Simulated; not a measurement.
# Er2Ir4, a composed functional: a self-consistent calculation at fixed positions

Program: an electronic-structure code (development build), plane waves with its own PAW datasets. The cell matches entry 1524078 of the Crystallography Open Database, at 1.016 times its volume per atom.

## Input

Lengths are in Å, energies in eV and positions fractional. Keys for the starting density, mixing and convergence are left out.

```yaml
crystal:
  lattice:
    - [0.0, 3.76376, 3.76376]
    - [3.76376, 0.0, 3.76376]
    - [3.76376, 3.76376, 0.0]
  atoms:
    - { symbol: Er, position: [0.0, 0.0, 0.0] }
    - { symbol: Er, position: [0.25, 0.25, 0.25] }
    - { symbol: Ir, position: [0.625, 0.625, 0.625] }
    - { symbol: Ir, position: [0.125, 0.625, 0.625] }
    - { symbol: Ir, position: [0.625, 0.625, 0.125] }
    - { symbol: Ir, position: [0.625, 0.125, 0.625] }
kpoints:
  mp_grid: { grid: [4, 4, 4], shift: [0.0, 0.0, 0.0] }
magnetization:
  spin_polarized: false
scf:
  occupations: { method: fermi_dirac, width: 0.041 }
  lower_state_search: "off"
hamiltonian:
  pseudopotentials: { kind: paw }
  xc: { exchange: { b88: 0.84, rpw86: 0.16 }, correlation: pbe }
basis:
  ecutwfc: 420
```

## Result

- Free energy: -72174.8822 eV per cell, -12029.1470 eV per atom (its zero depends on the PAW datasets)
- Energy extrapolated to zero smearing: -72174.7283 eV per cell
- Valence electrons: 112
- k-points at the start of the run: 8
- Spin: not polarised

Electrons near each atom are the smooth valence density's integral over a sphere (radii in Å: Er 1.40, Ir 1.40). The spheres may overlap, only waves up to 11 Å⁻¹ are summed, and the values aren't ionic charges.

| Atom | Electrons |
|---|---|
| Er 1 | 20.11 |
| Er 2 | 20.11 |
| Ir 3 | 16.15 |
| Ir 4 | 16.15 |
| Ir 5 | 16.15 |
| Ir 6 | 16.15 |

Long-wave Fourier components of the smooth valence density, as its integral over the cell times exp(-iG·r), in electrons:

| h k l | d, Å | Re | Im |
|---|---|---|---|
| 0 1 0 | 4.346 | -0.80 | 0.80 |
| 1 0 0 | 4.346 | -0.80 | 0.80 |
| 0 0 1 | 4.346 | -0.80 | 0.80 |
| 1 1 1 | 4.346 | -0.80 | -0.80 |
| 1 -1 0 | 2.661 | 26.6 | 0.00 |
| 0 1 -1 | 2.661 | 26.6 | 0.00 |
| 1 0 -1 | 2.661 | 26.6 | 0.00 |
| 1 2 1 | 2.661 | 26.6 | 0.00 |
| 2 1 1 | 2.661 | 26.6 | 0.00 |
| 1 1 2 | 2.661 | 26.6 | 0.00 |
| 1 2 0 | 2.270 | 21.6 | 21.6 |
| 1 -1 1 | 2.270 | 21.6 | -21.6 |
| 1 -1 -1 | 2.270 | 21.6 | 21.6 |
| 2 1 0 | 2.270 | 21.6 | 21.6 |

This state isn't known to be the ground state.
